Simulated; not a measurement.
# Se4Na4K4, PBE with spin-orbit coupling: a self-consistent calculation at fixed positions

Program: an electronic-structure code (development build), plane waves with its own PAW datasets. The cell matches entry 7222980 of the Crystallography Open Database, at 0.972 times its volume per atom.

## Input

Lengths are in Å, energies in eV and positions fractional. Keys for the starting density, mixing and convergence are left out.

```yaml
crystal:
  lattice:
    - [7.98645, 0.0, 0.0]
    - [0.0, 4.771267, 0.0]
    - [0.0, 0.0, 8.568867]
  atoms:
    - { symbol: Se, position: [0.2214, 0.25, 0.3956] }
    - { symbol: Se, position: [0.2786, 0.75, 0.8956] }
    - { symbol: Se, position: [0.7214, 0.25, 0.1044] }
    - { symbol: Se, position: [0.7786, 0.75, 0.6044] }
    - { symbol: Na, position: [0.353, 0.25, 0.0757] }
    - { symbol: Na, position: [0.147, 0.75, 0.5757] }
    - { symbol: Na, position: [0.853, 0.25, 0.4243] }
    - { symbol: Na, position: [0.647, 0.75, 0.9243] }
    - { symbol: K, position: [0.4867, 0.25, 0.6847] }
    - { symbol: K, position: [0.0133, 0.75, 0.1847] }
    - { symbol: K, position: [0.9867, 0.25, 0.8153] }
    - { symbol: K, position: [0.5133, 0.75, 0.3153] }
kpoints:
  mp_grid: { grid: [3, 4, 2], shift: [0.0, 0.5, 0.0] }
magnetization:
  noncollinear: true
  spin_orbit: true
scf:
  occupations: { method: fermi_dirac, width: 0.049 }
hamiltonian:
  pseudopotentials: { kind: paw_fr }
  xc: pbe
basis:
  ecutwfc: 420
```

## Result

- Free energy: -33987.1823 eV per cell, -2832.2652 eV per atom (its zero depends on the PAW datasets)
- Energy extrapolated to zero smearing: -33987.1823 eV per cell
- Valence electrons: 136
- k-points at the start of the run: 8
- Spin: spinor wavefunctions, with every site's spin moment under 0.01 μB

Electrons near each atom are the smooth valence density's integral over a sphere (radii in Å: Se 1.40, Na 1.40, K 1.40). The spheres may overlap, only waves up to 11 Å⁻¹ are summed, and the values aren't ionic charges.

| Atom | Electrons |
|---|---|
| Se 1 | 15.04 |
| Se 2 | 15.04 |
| Se 3 | 15.04 |
| Se 4 | 15.04 |
| Na 5 | 8.30 |
| Na 6 | 8.30 |
| Na 7 | 8.30 |
| Na 8 | 8.30 |
| K 9 | 7.83 |
| K 10 | 7.83 |
| K 11 | 7.83 |
| K 12 | 7.83 |

Long-wave Fourier components of the smooth valence density, as the integral over the cell of the density times exp(-iG·r), in electrons:

| h k l | d, Å | Re | Im |
|---|---|---|---|
| 1 0 1 | 5.842 | -13.8 | 0.00 |
| 1 0 -1 | 5.842 | -13.8 | 0.00 |
| 0 0 2 | 4.284 | 13.3 | 0.00 |
| 0 1 1 | 4.169 | -22.3 | 0.00 |
| 0 1 -1 | 4.169 | 22.3 | 0.00 |
| 2 0 0 | 3.993 | -31.7 | 0.00 |
| 1 0 2 | 3.776 | 27.6 | 0.00 |
| 1 0 -2 | 3.776 | -27.6 | 0.00 |
| 1 1 1 | 3.696 | 19.2 | 0.00 |
| 1 1 -1 | 3.696 | 19.2 | 0.00 |
| 1 -1 1 | 3.696 | -19.2 | 0.00 |
| 1 -1 -1 | 3.696 | -19.2 | 0.00 |
| 2 0 1 | 3.619 | -1.57 | 0.00 |
| 2 0 -1 | 3.619 | 1.57 | 0.00 |

This state isn't known to be the ground state.
